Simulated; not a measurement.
# TeClCu3Se3, r2SCAN: a self-consistent calculation at fixed positions

Program: an electronic-structure code (development build), plane waves with its own PAW datasets. The cell is a known structure type with other elements put in, then strained and with its atoms displaced. It was generated, and needn't be a real material.

## Input

Lengths are in Å, energies in eV and positions fractional. Keys for the starting density, mixing and convergence are left out.

```yaml
crystal:
  lattice:
    - [4.09808, 2.144383, 3.742496]
    - [-3.866005, 2.201874, 3.460934]
    - [0.165826, -4.448431, 3.664328]
  atoms:
    - { symbol: Te, position: [0.247366, 0.222571, 0.305447] }
    - { symbol: Cl, position: [0.577599, 0.554126, 0.58076] }
    - { symbol: Cu, position: [0.709085, 0.176407, 0.768463] }
    - { symbol: Cu, position: [0.755326, 0.692727, 0.170574] }
    - { symbol: Cu, position: [0.194981, 0.788408, 0.753987] }
    - { symbol: Se, position: [0.012184, 0.463183, 0.962333] }
    - { symbol: Se, position: [0.029324, 0.989847, 0.436822] }
    - { symbol: Se, position: [0.406868, 0.007953, 0.971532] }
kpoints:
  mp_grid: { grid: [3, 3, 3], shift: [0.0, 0.5, 0.0] }
magnetization:
  spin_polarized: false
scf:
  occupations: { method: fermi_dirac }
  lower_state_search: "off"
hamiltonian:
  pseudopotentials: { kind: paw }
  xc: r2scan
basis:
  ecutwfc: 500
```

## Result

- Free energy: -44402.7291 eV per cell, -5550.3411 eV per atom (its zero depends on the PAW datasets)
- Energy extrapolated to zero smearing: -44402.7215 eV per cell
- Valence electrons: 128
- k-points at the start of the run: 14
- Spin: not polarised

Electrons near each atom are the smooth valence density's integral over a sphere (radii in Å: Te 1.40, Cl 1.28, Cu 1.40, Se 1.40). The spheres may overlap, only waves up to 11 Å⁻¹ are summed, and the values aren't ionic charges.

| Atom | Electrons |
|---|---|
| Te 1 | 14.79 |
| Cl 2 | 6.22 |
| Cu 3 | 18.37 |
| Cu 4 | 18.32 |
| Cu 5 | 18.53 |
| Se 6 | 15.11 |
| Se 7 | 15.93 |
| Se 8 | 15.32 |

Long-wave Fourier components of the smooth valence density, as its integral over the cell times exp(-iG·r), in electrons:

| h k l | d, Å | Re | Im |
|---|---|---|---|
| 1 0 0 | 5.884 | 13.4 | -4.27 |
| 0 0 1 | 5.697 | 16.0 | 10.2 |
| 0 1 0 | 5.617 | 17.0 | 3.48 |
| 1 0 1 | 4.409 | -3.72 | 0.17 |
| 1 1 0 | 4.158 | -6.04 | -8.63 |
| 0 1 1 | 4.130 | -8.09 | 10.8 |
| 1 -1 0 | 3.974 | -8.35 | -21.1 |
| 0 1 -1 | 3.881 | -11.5 | -2.32 |
| 1 0 -1 | 3.836 | -8.69 | 10.4 |
| 1 1 1 | 3.615 | -53.0 | 38.0 |
| 1 -1 1 | 3.338 | -34.3 | -58.1 |
| 1 -1 -1 | 3.186 | -30.0 | 52.3 |
| 1 1 -1 | 3.150 | -19.7 | -43.9 |
| 2 0 0 | 2.942 | -20.5 | -14.1 |

This state isn't known to be the ground state.
